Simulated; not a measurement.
# K4P4Na2In2, a composed functional: a self-consistent calculation at fixed positions

Program: an electronic-structure code (development build), plane waves with its own PAW datasets. The cell is strained, with displaced atoms. It was generated, and needn't be a real material.

## Input

Lengths are in Å, energies in eV and positions fractional. Keys for the starting density, mixing and convergence are left out.

```yaml
crystal:
  lattice:
    - [0.021155, 0.044892, 6.53081]
    - [6.37036, -0.040378, 0.021224]
    - [3.129371, 7.397496, -3.204341]
  atoms:
    - { symbol: K, position: [0.827832, 0.427167, 0.652298] }
    - { symbol: K, position: [0.181031, 0.572206, 0.362673] }
    - { symbol: K, position: [0.683297, 0.061739, 0.362381] }
    - { symbol: K, position: [0.320957, 0.93409, 0.655378] }
    - { symbol: P, position: [0.589351, 0.623326, 0.188074] }
    - { symbol: P, position: [0.388599, 0.397107, 0.799524] }
    - { symbol: P, position: [0.900666, 0.815555, 0.803335] }
    - { symbol: P, position: [0.094869, 0.179772, 0.213821] }
    - { symbol: Na, position: [0.245747, 0.999169, 0.997266] }
    - { symbol: Na, position: [0.749425, 0.994184, 0.996976] }
    - { symbol: In, position: [0.755383, 0.49675, 0.005627] }
    - { symbol: In, position: [0.236694, 0.498311, 0.992575] }
kpoints:
  mp_grid: { grid: [3, 3, 3], shift: [0.5, 0.5, 0.5] }
magnetization:
  spin_polarized: false
scf:
  occupations: { method: fermi_dirac }
  lower_state_search: "off"
hamiltonian:
  pseudopotentials: { kind: paw }
  xc: { exchange: r2scan, correlation: pbesol }
basis:
  ecutwfc: 500
```

## Result

- Free energy: -23459.8882 eV per cell, -1954.9907 eV per atom (its zero depends on the PAW datasets)
- Energy extrapolated to zero smearing: -23459.8882 eV per cell
- Valence electrons: 100
- k-points at the start of the run: 14
- Spin: not polarised

Electrons near each atom are the smooth valence density's integral over a sphere (radii in Å: K 1.40, P 1.39, Na 1.40, In 1.40). The spheres may overlap, only waves up to 11 Å⁻¹ are summed, and the values aren't ionic charges.

| Atom | Electrons |
|---|---|
| K 1 | 7.86 |
| K 2 | 7.86 |
| K 3 | 7.85 |
| K 4 | 7.86 |
| P 5 | 4.53 |
| P 6 | 4.55 |
| P 7 | 4.56 |
| P 8 | 4.49 |
| Na 9 | 8.39 |
| Na 10 | 8.39 |
| In 11 | 11.55 |
| In 12 | 11.57 |

Long-wave Fourier components of the smooth valence density, as its integral over the cell times exp(-iG·r), in electrons:

| h k l | d, Å | Re | Im |
|---|---|---|---|
| 0 0 1 | 7.439 | 26.4 | 1.38 |
| 1 0 0 | 6.010 | 1.97 | -0.45 |
| 1 0 -1 | 5.950 | -0.41 | 0.07 |
| 0 1 0 | 5.882 | -8.22 | 0.62 |
| 0 1 1 | 5.830 | -8.58 | 0.30 |
| 1 1 0 | 4.575 | -1.32 | -0.06 |
| 1 -1 -1 | 4.545 | -0.99 | 0.02 |
| 1 0 1 | 3.976 | 1.68 | 0.40 |
| 0 1 -1 | 3.937 | -3.17 | 0.70 |
| 1 0 -2 | 3.924 | -0.99 | 0.09 |
| 1 -1 0 | 3.910 | -8.55 | 1.30 |
| 1 1 1 | 3.898 | 7.01 | -1.45 |
| 1 1 -1 | 3.896 | -8.25 | -0.49 |
| 0 1 2 | 3.890 | -3.23 | 0.93 |

This state isn't known to be the ground state.
